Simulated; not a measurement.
# Te4Rb8O12, r2SCAN: a self-consistent calculation at fixed positions

Program: an electronic-structure code (development build), plane waves with its own PAW datasets. The cell is a slab in vacuum. It was generated, and needn't be a real material.

## Input

Lengths are in Å, energies in eV and positions fractional. Keys for the starting density, mixing and convergence are left out.

```yaml
crystal:
  lattice:
    - [6.515855, 0.0, 0.0]
    - [-0.11471, -7.347871, 0.0]
    - [0.0, 0.0, 27.0950197]
  atoms:
    - { symbol: Te, position: [0.051111, 0.652192, 0.41377911] }
    - { symbol: Te, position: [0.558323, 0.622019, 0.62227802] }
    - { symbol: Te, position: [0.556367, 0.356155, 0.34213193] }
    - { symbol: Te, position: [0.053049, 0.328915, 0.54686976] }
    - { symbol: Rb, position: [0.549829, 0.875133, 0.34652053] }
    - { symbol: Rb, position: [0.054626, 0.850659, 0.5503487] }
    - { symbol: Rb, position: [0.063385, 0.11141, 0.41272325] }
    - { symbol: Rb, position: [0.547888, 0.110758, 0.61819053] }
    - { symbol: O, position: [0.547539, 0.532658, 0.38364536] }
    - { symbol: O, position: [0.060488, 0.526281, 0.59020564] }
    - { symbol: O, position: [0.058453, 0.452433, 0.37415847] }
    - { symbol: O, position: [0.547493, 0.433926, 0.57802537] }
    - { symbol: Rb, position: [0.546795, 0.485788, 0.48131113] }
    - { symbol: Rb, position: [0.05301, 0.470918, 0.68628921] }
    - { symbol: Rb, position: [0.556782, 0.988666, 0.48089701] }
    - { symbol: Rb, position: [0.056266, 0.986844, 0.68523573] }
    - { symbol: O, position: [0.827803, 0.766722, 0.44170315] }
    - { symbol: O, position: [0.338037, 0.755353, 0.64688038] }
    - { symbol: O, position: [0.335712, 0.223069, 0.31499979] }
    - { symbol: O, position: [0.839343, 0.204168, 0.52017149] }
    - { symbol: O, position: [0.761268, 0.21471, 0.31371079] }
    - { symbol: O, position: [0.27258, 0.203805, 0.52250053] }
    - { symbol: O, position: [0.26589, 0.770141, 0.44130404] }
    - { symbol: O, position: [0.777358, 0.75999, 0.64802633] }
kpoints:
  mp_grid: { grid: [3, 3, 1], shift: [0.5, 0.0, 0.0] }
magnetization:
  spin_polarized: false
scf:
  occupations: { method: gaussian, width: 0.0924 }
  lower_state_search: "off"
hamiltonian:
  pseudopotentials: { kind: paw }
  xc: r2scan
efield:
  axis: 3
  dipole_correction: true
basis:
  ecutwfc: 500
```

## Result

- Free energy: -61013.9416 eV per cell, -2542.2476 eV per atom (its zero depends on the PAW datasets)
- Energy extrapolated to zero smearing: -61013.8794 eV per cell
- Valence electrons: 208
- k-points at the start of the run: 5
- Spin: not polarised

Electrons near each atom are the smooth valence density's integral over a sphere (radii in Å: Te 1.40, Rb 1.40, O 0.95). The spheres may overlap, only waves up to 11 Å⁻¹ are summed, and the values aren't ionic charges.

| Atom | Electrons |
|---|---|
| Te 1 | 15.13 |
| Te 2 | 14.93 |
| Te 3 | 15.16 |
| Te 4 | 15.07 |
| Rb 5 | 7.46 |
| Rb 6 | 7.48 |
| Rb 7 | 7.48 |
| Rb 8 | 7.48 |
| O 9 | 5.81 |
| O 10 | 5.70 |
| O 11 | 5.66 |
| O 12 | 5.72 |
| Rb 13 | 7.51 |
| Rb 14 | 7.47 |
| Rb 15 | 7.52 |
| Rb 16 | 7.48 |
| O 17 | 5.72 |
| O 18 | 5.70 |
| O 19 | 5.59 |
| O 20 | 5.76 |
| O 21 | 5.59 |
| O 22 | 5.73 |
| O 23 | 5.77 |
| O 24 | 5.70 |

Long-wave Fourier components of the smooth valence density, as its integral over the cell times exp(-iG·r), in electrons:

| h k l | d, Å | Re | Im |
|---|---|---|---|
| 0 0 1 | 27.095 | -155 | -1.19 |
| 0 0 2 | 13.547 | 43.0 | 0.73 |
| 0 0 3 | 9.032 | 38.2 | 2.50 |
| 0 1 0 | 7.348 | -27.4 | -2.70 |
| 0 1 1 | 7.092 | 4.03 | 0.40 |
| 0 1 -1 | 7.092 | 38.0 | -1.10 |
| 0 0 4 | 6.774 | -44.9 | -6.46 |
| 1 0 0 | 6.515 | -0.51 | -0.98 |
| 0 1 2 | 6.459 | 3.84 | 2.38 |
| 0 1 -2 | 6.459 | -13.5 | 2.35 |
| 1 0 1 | 6.335 | 0.60 | 14.8 |
| 1 0 -1 | 6.335 | -7.85 | -10.3 |
| 1 0 2 | 5.871 | 12.4 | -9.68 |
| 1 0 -2 | 5.871 | 15.1 | -0.94 |

This state isn't known to be the ground state.
